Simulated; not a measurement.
# Rb8F24Ge4, a composed functional: a self-consistent calculation at fixed positions

Program: an electronic-structure code (development build), plane waves with its own PAW datasets. The cell is a slab in vacuum. It was generated, and needn't be a real material.

## Input

Lengths are in Å, energies in eV and positions fractional. Keys for the starting density, mixing and convergence are left out.

```yaml
crystal:
  lattice:
    - [4.897433, 0.0, 0.0]
    - [0.039448, 5.889136, 0.0]
    - [0.0, 0.0, 35.84888426]
  atoms:
    - { symbol: Rb, position: [0.697052, 0.246601, 0.2371064] }
    - { symbol: Rb, position: [0.714525, 0.718521, 0.37875892] }
    - { symbol: Rb, position: [0.750131, 0.265778, 0.52208358] }
    - { symbol: Rb, position: [0.761269, 0.778052, 0.66319449] }
    - { symbol: Rb, position: [0.305169, 0.26604, 0.3300403] }
    - { symbol: Rb, position: [0.305679, 0.749025, 0.47691804] }
    - { symbol: Rb, position: [0.340698, 0.27667, 0.61779404] }
    - { symbol: Rb, position: [0.383538, 0.75315, 0.7628936] }
    - { symbol: F, position: [0.202886, 0.984389, 0.2615481] }
    - { symbol: F, position: [0.249429, 0.466815, 0.40568027] }
    - { symbol: F, position: [0.231908, 0.991245, 0.5468548] }
    - { symbol: F, position: [0.245741, 0.45558, 0.69157589] }
    - { symbol: F, position: [0.194356, 0.76043, 0.32793179] }
    - { symbol: F, position: [0.238644, 0.23223, 0.467112] }
    - { symbol: F, position: [0.247761, 0.766291, 0.60934691] }
    - { symbol: F, position: [0.266736, 0.257754, 0.75055325] }
    - { symbol: F, position: [0.215293, 0.534456, 0.26049996] }
    - { symbol: F, position: [0.234012, 0.053798, 0.4081591] }
    - { symbol: F, position: [0.235433, 0.528255, 0.54948862] }
    - { symbol: F, position: [0.288682, 0.044615, 0.69067131] }
    - { symbol: F, position: [0.782776, 0.525817, 0.30646078] }
    - { symbol: F, position: [0.779431, 0.052971, 0.44541668] }
    - { symbol: F, position: [0.824303, 0.537805, 0.59097139] }
    - { symbol: F, position: [0.840873, 0.07189, 0.73286453] }
    - { symbol: F, position: [0.756094, 0.968326, 0.30212955] }
    - { symbol: F, position: [0.780506, 0.465438, 0.4459746] }
    - { symbol: F, position: [0.829916, 0.998341, 0.58972259] }
    - { symbol: F, position: [0.8384, 0.469457, 0.73251461] }
    - { symbol: F, position: [0.792831, 0.756358, 0.2404262] }
    - { symbol: F, position: [0.784711, 0.238616, 0.38271984] }
    - { symbol: F, position: [0.808633, 0.75229, 0.52863263] }
    - { symbol: F, position: [0.853884, 0.283512, 0.67093117] }
    - { symbol: Ge, position: [0.004739, 0.730762, 0.282608] }
    - { symbol: Ge, position: [0.025472, 0.269488, 0.43051267] }
    - { symbol: Ge, position: [0.011253, 0.764343, 0.56969451] }
    - { symbol: Ge, position: [0.040655, 0.247804, 0.71127852] }
kpoints:
  mp_grid: { grid: [4, 3, 1], shift: [0.0, 0.5, 0.0] }
magnetization:
  spin_polarized: false
scf:
  occupations: { method: fermi_dirac }
  lower_state_search: "off"
hamiltonian:
  pseudopotentials: { kind: paw }
  xc: { exchange: { rpw86: 0.26, slater: 0.74 }, correlation: lyp }
efield:
  axis: 3
  dipole_correction: true
  amplitude: 0.203
basis:
  ecutwfc: 420
```

## Result

- Free energy: -61334.4140 eV per cell, -1703.7337 eV per atom (its zero depends on the PAW datasets)
- Energy extrapolated to zero smearing: -61334.4140 eV per cell
- Valence electrons: 296
- k-points at the start of the run: 7
- Spin: not polarised

Electrons near each atom are the smooth valence density's integral over a sphere (radii in Å: Rb 1.40, F 0.96, Ge 1.40). The spheres may overlap, only waves up to 11 Å⁻¹ are summed, and the values aren't ionic charges.

| Atom | Electrons |
|---|---|
| Rb 1 | 7.42 |
| Rb 2 | 7.43 |
| Rb 3 | 7.42 |
| Rb 4 | 7.41 |
| Rb 5 | 7.42 |
| Rb 6 | 7.43 |
| Rb 7 | 7.43 |
| Rb 8 | 7.39 |
| F 9 | 6.65 |
| F 10 | 6.68 |
| F 11 | 6.66 |
| F 12 | 6.76 |
| F 13 | 6.66 |
| F 14 | 6.77 |
| F 15 | 6.69 |
| F 16 | 6.72 |
| F 17 | 6.72 |
| F 18 | 6.70 |
| F 19 | 6.67 |
| F 20 | 6.69 |
| F 21 | 6.68 |
| F 22 | 6.69 |
| F 23 | 6.71 |
| F 24 | 6.82 |
| F 25 | 6.64 |
| F 26 | 6.73 |
| F 27 | 6.71 |
| F 28 | 6.72 |
| F 29 | 6.68 |
| F 30 | 6.63 |
| F 31 | 6.71 |
| F 32 | 6.76 |
| Ge 33 | 14.56 |
| Ge 34 | 15.27 |
| Ge 35 | 14.94 |
| Ge 36 | 16.42 |

Long-wave Fourier components of the smooth valence density, as the integral over the cell of the density times exp(-iG·r), in electrons:

| h k l | d, Å | Re | Im |
|---|---|---|---|
| 0 0 1 | 35.849 | -162 | -1.94 |
| 0 0 2 | 17.924 | -36.8 | -2.22 |
| 0 0 3 | 11.950 | 46.6 | 2.98 |
| 0 0 4 | 8.962 | 40.4 | 3.06 |
| 0 0 5 | 7.170 | -21.3 | -3.05 |
| 0 0 6 | 5.975 | -62.3 | -5.29 |
| 0 1 0 | 5.889 | -3.65 | -7.55 |
| 0 1 1 | 5.811 | 21.9 | 6.31 |
| 0 1 -1 | 5.811 | -18.3 | 3.42 |
| 0 1 2 | 5.595 | 12.8 | -1.76 |
| 0 1 -2 | 5.595 | -9.38 | 4.38 |
| 0 1 3 | 5.282 | -66.0 | -1.45 |
| 0 1 -3 | 5.282 | 59.9 | -7.83 |
| 0 0 7 | 5.121 | 69.1 | 6.85 |

This state isn't known to be the ground state.
